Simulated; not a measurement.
# IrHg2F6Zn, PBE: a self-consistent calculation at fixed positions

Program: an electronic-structure code (development build), plane waves with its own PAW datasets. The cell is a crystal's, with a point defect. It was generated, and needn't be a real material.

## Input

Lengths are in Å, energies in eV and positions fractional. Keys for the starting density, mixing and convergence are left out.

```yaml
crystal:
  lattice:
    - [2.840363, 4.951261, 0.006317]
    - [-2.980535, 5.032189, 0.035433]
    - [-0.023373, 0.01935, 4.681842]
  atoms:
    - { symbol: Ir, position: [0.988555, 0.995313, 0.504497] }
    - { symbol: Hg, position: [0.64, 0.684151, 0.18945] }
    - { symbol: Hg, position: [0.338694, 0.330263, 0.781332] }
    - { symbol: F, position: [0.139305, 0.17006, 0.315307] }
    - { symbol: F, position: [0.684089, 0.154945, 0.281829] }
    - { symbol: F, position: [0.170226, 0.674655, 0.252786] }
    - { symbol: F, position: [0.311359, 0.850219, 0.710555] }
    - { symbol: F, position: [0.830654, 0.843819, 0.705458] }
    - { symbol: F, position: [0.870852, 0.28727, 0.711765] }
    - { symbol: Zn, position: [0.278011, 0.955075, 0.030032] }
kpoints:
  mp_grid: { grid: [4, 4, 4], shift: [0.0, 0.5, 0.0] }
magnetization:
  spin_polarized: false
scf:
  occupations: { method: fermi_dirac }
  lower_state_search: "off"
hamiltonian:
  pseudopotentials: { kind: paw }
  xc: pbe
total_charge: -1
basis:
  ecutwfc: 420
```

## Result

- Free energy: -47710.6150 eV per cell, -4771.0615 eV per atom (its zero depends on the PAW datasets)
- Energy extrapolated to zero smearing: -47710.6150 eV per cell
- Valence electrons: 112
- k-points at the start of the run: 32
- Spin: not polarised

Electrons near each atom are the smooth valence density's integral over a sphere (radii in Å: Ir 1.40, Hg 1.40, F 0.96, Zn 1.40). The spheres may overlap, only waves up to 11 Å⁻¹ are summed, and the values aren't ionic charges.

| Atom | Electrons |
|---|---|
| Ir 1 | 17.91 |
| Hg 2 | 18.93 |
| Hg 3 | 18.65 |
| F 4 | 6.93 |
| F 5 | 6.82 |
| F 6 | 6.73 |
| F 7 | 7.01 |
| F 8 | 6.85 |
| F 9 | 6.85 |
| Zn 10 | 14.00 |

Long-wave Fourier components of the smooth valence density, as its integral over the cell times exp(-iG·r), in electrons:

| h k l | d, Å | Re | Im |
|---|---|---|---|
| 0 1 0 | 5.089 | 18.4 | 2.97 |
| 1 1 0 | 4.990 | 7.63 | -9.23 |
| 1 0 0 | 4.967 | 2.04 | -10.7 |
| 0 0 1 | 4.682 | -2.84 | -0.63 |
| 0 1 1 | 3.467 | 7.29 | 5.45 |
| 1 1 1 | 3.428 | -30.2 | -11.8 |
| 0 1 -1 | 3.424 | -25.4 | 6.99 |
| 1 0 -1 | 3.414 | -31.5 | -10.3 |
| 1 1 -1 | 3.401 | 1.50 | -8.28 |
| 1 0 1 | 3.399 | -7.64 | -5.71 |
| 1 2 0 | 2.923 | 26.9 | -8.38 |
| 1 -1 0 | 2.909 | 20.0 | -0.48 |
| 2 1 0 | 2.854 | 14.6 | 1.41 |
| 0 2 0 | 2.545 | -13.5 | 4.59 |

This state isn't known to be the ground state.
